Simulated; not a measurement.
# Sm2O2Cl2, PBE: a self-consistent calculation at fixed positions

Program: an electronic-structure code (development build), plane waves with its own PAW datasets. The cell is strained, with displaced atoms. It was generated, and needn't be a real material.

## Input

Lengths are in Å, energies in eV and positions fractional. Keys for the starting density, mixing and convergence are left out.

```yaml
crystal:
  lattice:
    - [3.973328, 0.015062, 0.045723]
    - [0.015062, 4.118426, 0.003931]
    - [0.077174, 0.006636, 6.985187]
  atoms:
    - { symbol: Sm, position: [0.00273, 0.50075, 0.168936] }
    - { symbol: Sm, position: [0.528731, 0.98511, 0.839731] }
    - { symbol: O, position: [0.994456, 0.01325, 0.997205] }
    - { symbol: O, position: [0.502875, 0.500665, 0.007743] }
    - { symbol: Cl, position: [0.985954, 0.502612, 0.622569] }
    - { symbol: Cl, position: [0.487204, 0.992861, 0.373781] }
kpoints:
  mp_grid: { grid: [5, 5, 3], shift: [0.5, 0.0, 0.0] }
magnetization:
  spin_polarized: false
scf:
  occupations: { method: fermi_dirac }
  lower_state_search: "off"
hamiltonian:
  pseudopotentials: { kind: paw }
  xc: pbe
basis:
  ecutwfc: 420
```

## Result

- Free energy: -19786.2521 eV per cell, -3297.7087 eV per atom (its zero depends on the PAW datasets)
- Energy extrapolated to zero smearing: -19785.5169 eV per cell
- Valence electrons: 58
- k-points at the start of the run: 38
- Spin: not polarised

Electrons near each atom are the smooth valence density's integral over a sphere (radii in Å: Sm 1.40, O 0.95, Cl 1.28). The spheres may overlap, only waves up to 11 Å⁻¹ are summed, and the values aren't ionic charges.

| Atom | Electrons |
|---|---|
| Sm 1 | 13.67 |
| Sm 2 | 13.70 |
| O 3 | 5.69 |
| O 4 | 5.68 |
| Cl 5 | 6.21 |
| Cl 6 | 6.21 |

Long-wave Fourier components of the smooth valence density, as its integral over the cell times exp(-iG·r), in electrons:

| h k l | d, Å | Re | Im |
|---|---|---|---|
| 0 0 1 | 6.984 | 16.8 | -0.67 |
| 0 1 0 | 4.118 | -0.07 | 0.98 |
| 1 0 0 | 3.973 | 0.16 | 2.08 |
| 0 1 1 | 3.550 | -0.14 | 11.2 |
| 0 1 -1 | 3.545 | 1.15 | -11.3 |
| 0 0 2 | 3.492 | 0.60 | 0.20 |
| 1 0 1 | 3.487 | -2.59 | -9.32 |
| 1 0 -1 | 3.420 | 1.68 | 11.4 |
| 1 1 0 | 2.870 | -14.3 | -0.07 |
| 1 -1 0 | 2.849 | -13.9 | 2.32 |
| 1 1 1 | 2.671 | 4.12 | 0.70 |
| 0 1 2 | 2.666 | -0.07 | 19.2 |
| 0 1 -2 | 2.661 | 1.30 | -20.5 |
| 1 0 2 | 2.652 | -1.48 | -18.8 |

This state isn't known to be the ground state.
